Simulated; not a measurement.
# Sn2Ca6H4, r2SCAN with spin-orbit coupling: a self-consistent calculation at fixed positions

Program: an electronic-structure code (development build), plane waves with its own PAW datasets. The cell is strained, with displaced atoms. It was generated, and needn't be a real material.

## Input

Lengths are in Å, energies in eV and positions fractional. Keys for the starting density, mixing and convergence are left out.

```yaml
crystal:
  lattice:
    - [4.39836, 5.669112, -0.07833]
    - [4.442029, -5.703161, -0.092786]
    - [0.100747, -0.006636, -5.079173]
  atoms:
    - { symbol: Sn, position: [0.690478, 0.309389, 0.756363] }
    - { symbol: Sn, position: [0.30463, 0.696887, 0.24996] }
    - { symbol: Ca, position: [0.111565, 0.886201, 0.745766] }
    - { symbol: Ca, position: [0.890446, 0.11347, 0.239328] }
    - { symbol: Ca, position: [0.590248, 0.810732, 0.749494] }
    - { symbol: Ca, position: [0.416202, 0.185898, 0.246965] }
    - { symbol: Ca, position: [0.812907, 0.590717, 0.242011] }
    - { symbol: Ca, position: [0.192922, 0.409149, 0.751499] }
    - { symbol: H, position: [0.135915, 0.143149, 0.010123] }
    - { symbol: H, position: [0.853171, 0.852053, 0.493078] }
    - { symbol: H, position: [0.853143, 0.852618, 0.002174] }
    - { symbol: H, position: [0.145005, 0.143987, 0.500541] }
kpoints:
  mp_grid: { grid: [3, 3, 4], shift: [0.0, 0.0, 0.0] }
magnetization:
  noncollinear: true
  spin_orbit: true
scf:
  occupations: { method: fermi_dirac, width: 0.0958 }
hamiltonian:
  pseudopotentials: { kind: paw_fr }
  xc: r2scan
basis:
  ecutwfc: 500
```

## Result

- Free energy: -23055.9235 eV per cell, -1921.3270 eV per atom (its zero depends on the PAW datasets)
- Energy extrapolated to zero smearing: -23055.9203 eV per cell
- Valence electrons: 92
- k-points at the start of the run: 19
- Spin: spinor wavefunctions, with every site's spin moment under 0.01 μB

Electrons near each atom are the smooth valence density's integral over a sphere (radii in Å: Sn 1.40, Ca 1.40, H 0.66). The spheres may overlap, only waves up to 11 Å⁻¹ are summed, and the values aren't ionic charges.

| Atom | Electrons |
|---|---|
| Sn 1 | 12.35 |
| Sn 2 | 12.35 |
| Ca 3 | 8.47 |
| Ca 4 | 8.49 |
| Ca 5 | 8.42 |
| Ca 6 | 8.42 |
| Ca 7 | 8.43 |
| Ca 8 | 8.41 |
| H 9 | 0.71 |
| H 10 | 0.70 |
| H 11 | 0.71 |
| H 12 | 0.70 |

Long-wave Fourier components of the smooth valence density, as its integral over the cell times exp(-iG·r), in electrons:

| h k l | d, Å | Re | Im |
|---|---|---|---|
| 0 1 0 | 7.003 | -1.20 | 0.28 |
| 1 0 0 | 6.951 | -1.52 | 0.01 |
| 1 -1 0 | 5.686 | -5.97 | -0.77 |
| 0 0 1 | 5.076 | 1.36 | -0.11 |
| 1 1 0 | 4.418 | 11.8 | 0.12 |
| 0 1 1 | 4.175 | 4.88 | -1.40 |
| 1 0 1 | 4.158 | -4.76 | 0.52 |
| 0 1 -1 | 4.048 | -5.21 | -0.22 |
| 1 0 -1 | 4.043 | 4.95 | 1.51 |
| 1 -1 -1 | 3.791 | -0.03 | -0.92 |
| 1 -1 1 | 3.782 | -0.31 | 0.89 |
| 0 2 0 | 3.501 | -17.0 | 0.35 |
| 1 -2 0 | 3.493 | 15.4 | 0.60 |
| 2 0 0 | 3.476 | -15.9 | -0.39 |

This state isn't known to be the ground state.
